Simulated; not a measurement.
# SiCe, r2SCAN with spin-orbit coupling: a self-consistent calculation at fixed positions

Program: an electronic-structure code (development build), plane waves with its own PAW datasets. The cell is a known structure type with other elements put in, at an estimated volume. It was generated, and needn't be a real material.

## Input

Lengths are in Å, energies in eV and positions fractional. Keys for the starting density, mixing and convergence are left out.

```yaml
crystal:
  lattice:
    - [0.0, 2.904982, 2.904982]
    - [2.904982, 0.0, 2.904982]
    - [2.904982, 2.904982, 0.0]
  atoms:
    - { symbol: Si, position: [0.0, 0.0, 0.0] }
    - { symbol: Ce, position: [0.5, 0.5, 0.5], spin: 1, spin_axis: [0.70711, 0.70711, 0.0] }
kpoints:
  mp_grid: { grid: [5, 5, 5], shift: [0.0, 0.0, 0.0] }
magnetization:
  noncollinear: true
  spin_orbit: true
scf:
  occupations: { method: fermi_dirac }
hamiltonian:
  pseudopotentials: { kind: paw_fr }
  xc: r2scan
basis:
  ecutwfc: 500
```

## Result

- Free energy: -7214.9194 eV per cell, -3607.4597 eV per atom (its zero depends on the PAW datasets)
- Energy extrapolated to zero smearing: -7214.8779 eV per cell
- Valence electrons: 16
- k-points at the start of the run: 27
- Spin: spinor wavefunctions, with every site's spin moment under 0.01 μB

Electrons near each atom are the smooth valence density's integral over a sphere (radii in Å: Si 1.40, Ce 1.40). The spheres may overlap, only waves up to 11 Å⁻¹ are summed, and the values aren't ionic charges.

| Atom | Electrons |
|---|---|
| Si 1 | 3.43 |
| Ce 2 | 9.33 |

Long-wave Fourier components of the smooth valence density, as its integral over the cell times exp(-iG·r), in electrons:

| h k l | d, Å | Re | Im |
|---|---|---|---|
| 0 0 1 | 3.354 | -3.85 | 0.00 |
| 0 1 0 | 3.354 | -3.85 | 0.00 |
| 1 0 0 | 3.354 | -3.85 | 0.00 |
| 1 1 1 | 3.354 | -3.85 | 0.00 |
| 0 1 1 | 2.905 | 5.21 | 0.00 |
| 1 0 1 | 2.905 | 5.21 | 0.00 |
| 1 1 0 | 2.905 | 5.21 | 0.00 |
| 1 2 1 | 2.054 | 1.67 | 0.00 |
| 2 1 1 | 2.054 | 1.67 | 0.00 |
| 0 1 -1 | 2.054 | 1.67 | 0.00 |
| 1 0 -1 | 2.054 | 1.67 | 0.00 |
| 1 1 2 | 2.054 | 1.67 | 0.00 |
| 1 -1 0 | 2.054 | 1.67 | 0.00 |
| 0 1 2 | 1.752 | -0.79 | 0.00 |

This state isn't known to be the ground state. An open f shell has many self-consistent states, and a run often ends in a higher one.
